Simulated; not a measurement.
# Li2Yb2F8, r2SCAN: a self-consistent calculation at fixed positions

Program: an electronic-structure code (development build), plane waves with its own PAW datasets. The cell is strained, with displaced atoms. It was generated, and needn't be a real material.

## Input

Lengths are in Å, energies in eV and positions fractional. Keys for the starting density, mixing and convergence are left out.

```yaml
crystal:
  lattice:
    - [-0.01764, 5.065468, 0.035376]
    - [5.080865, -0.01764, 0.023697]
    - [2.507174, 2.487432, -5.25271]
  atoms:
    - { symbol: Li, position: [0.378273, 0.1233, 0.744289] }
    - { symbol: Li, position: [0.620153, 0.880954, 0.256735] }
    - { symbol: Yb, position: [0.863112, 0.612111, 0.74319] }
    - { symbol: Yb, position: [0.116457, 0.373603, 0.253042] }
    - { symbol: F, position: [0.855814, 0.667724, 0.086322] }
    - { symbol: F, position: [0.166847, 0.05724, 0.583449] }
    - { symbol: F, position: [0.538303, 0.246651, 0.100158] }
    - { symbol: F, position: [0.730188, 0.375833, 0.579362] }
    - { symbol: F, position: [0.127207, 0.341937, 0.910979] }
    - { symbol: F, position: [0.813348, 0.96545, 0.4031] }
    - { symbol: F, position: [0.460035, 0.751465, 0.922448] }
    - { symbol: F, position: [0.260498, 0.618379, 0.427432] }
kpoints:
  mp_grid: { grid: [4, 4, 4], shift: [0.5, 0.5, 0.5] }
magnetization:
  spin_polarized: false
scf:
  occupations: { method: gaussian, width: 0.0178 }
  lower_state_search: standard
hamiltonian:
  pseudopotentials: { kind: paw }
  xc: r2scan
basis:
  ecutwfc: 500
```

## Result

- Free energy: -34520.7477 eV per cell, -2876.7290 eV per atom (its zero depends on the PAW datasets)
- Energy extrapolated to zero smearing: -34520.7401 eV per cell
- Valence electrons: 110
- k-points at the start of the run: 32
- Spin: not polarised

Electrons near each atom are the smooth valence density's integral over a sphere (radii in Å: Li 1.40, Yb 1.40, F 0.96). The spheres may overlap, only waves up to 11 Å⁻¹ are summed, and the values aren't ionic charges.

| Atom | Electrons |
|---|---|
| Li 1 | 3.82 |
| Li 2 | 4.23 |
| Yb 3 | 22.05 |
| Yb 4 | 22.07 |
| F 5 | 6.78 |
| F 6 | 6.78 |
| F 7 | 6.79 |
| F 8 | 6.81 |
| F 9 | 6.79 |
| F 10 | 6.80 |
| F 11 | 6.78 |
| F 12 | 6.79 |

Long-wave Fourier components of the smooth valence density, as its integral over the cell times exp(-iG·r), in electrons:

| h k l | d, Å | Re | Im |
|---|---|---|---|
| 0 0 1 | 5.282 | -1.86 | -0.95 |
| 0 1 0 | 4.595 | -28.9 | -2.15 |
| 1 0 0 | 4.592 | 24.6 | 2.44 |
| 0 1 1 | 4.562 | -25.4 | -0.85 |
| 1 0 1 | 4.543 | -25.5 | -0.69 |
| 1 -1 0 | 3.600 | 0.07 | 1.29 |
| 1 1 1 | 3.574 | 2.57 | -0.41 |
| 1 1 0 | 2.983 | -34.1 | -3.33 |
| 1 -1 -1 | 2.979 | -33.1 | -0.38 |
| 1 -1 1 | 2.970 | 33.4 | 0.94 |
| 1 1 2 | 2.938 | 32.7 | 1.99 |
| 1 0 -1 | 2.910 | 7.68 | 0.54 |
| 0 1 -1 | 2.907 | 9.14 | 2.94 |
| 0 1 2 | 2.881 | 8.75 | 3.27 |

This state isn't known to be the ground state.
